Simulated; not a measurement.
# Sr2H2I2, BLYP: a self-consistent calculation at fixed positions

Program: an electronic-structure code (development build), plane waves with its own PAW datasets. The cell is strained, with displaced atoms. It was generated, and needn't be a real material.

## Input

Lengths are in Å, energies in eV and positions fractional. Keys for the starting density, mixing and convergence are left out.

```yaml
crystal:
  lattice:
    - [4.509671, 0.001508, -0.117283]
    - [0.001508, 4.546914, 0.010128]
    - [-0.226731, 0.01958, 8.556981]
  atoms:
    - { symbol: Sr, position: [0.991085, 0.467718, 0.201448] }
    - { symbol: Sr, position: [0.498837, 0.990827, 0.82136] }
    - { symbol: H, position: [0.014454, 0.047321, 0.007573] }
    - { symbol: H, position: [0.496734, 0.504409, 0.994612] }
    - { symbol: I, position: [0.014503, 0.501988, 0.697931] }
    - { symbol: I, position: [0.514707, 0.018934, 0.308986] }
kpoints:
  mp_grid: { grid: [4, 4, 2], shift: [0.0, 0.0, 0.0] }
magnetization:
  spin_polarized: false
scf:
  occupations: { method: fermi_dirac }
  lower_state_search: "off"
hamiltonian:
  pseudopotentials: { kind: paw }
  xc: blyp
basis:
  ecutwfc: 420
```

## Result

- Free energy: -22212.9730 eV per cell, -3702.1622 eV per atom (its zero depends on the PAW datasets)
- Energy extrapolated to zero smearing: -22212.9730 eV per cell
- Valence electrons: 56
- k-points at the start of the run: 20
- Spin: not polarised

Electrons near each atom are the smooth valence density's integral over a sphere (radii in Å: Sr 1.40, H 0.66, I 1.40). The spheres may overlap, only waves up to 11 Å⁻¹ are summed, and the values aren't ionic charges.

| Atom | Electrons |
|---|---|
| Sr 1 | 7.96 |
| Sr 2 | 7.95 |
| H 3 | 0.63 |
| H 4 | 0.62 |
| I 5 | 15.18 |
| I 6 | 15.20 |

Long-wave Fourier components of the smooth valence density, as its integral over the cell times exp(-iG·r), in electrons:

| h k l | d, Å | Re | Im |
|---|---|---|---|
| 0 0 1 | 8.548 | -2.27 | -0.22 |
| 0 1 0 | 4.547 | -0.02 | -2.67 |
| 1 0 0 | 4.505 | -0.01 | 0.24 |
| 0 0 2 | 4.274 | -26.9 | 2.15 |
| 1 0 -1 | 4.074 | -2.88 | -12.2 |
| 0 1 1 | 4.022 | -2.74 | -12.4 |
| 0 1 -1 | 4.007 | 3.39 | 12.4 |
| 1 0 1 | 3.902 | 2.19 | 11.9 |
| 1 1 0 | 3.202 | -29.1 | 1.42 |
| 1 -1 0 | 3.199 | -29.5 | 1.75 |
| 1 0 -2 | 3.185 | -0.47 | 20.3 |
| 0 1 2 | 3.121 | 1.59 | 21.1 |
| 0 1 -2 | 3.107 | 1.34 | -18.5 |
| 1 -1 -1 | 3.037 | 5.80 | 0.30 |

This state isn't known to be the ground state.
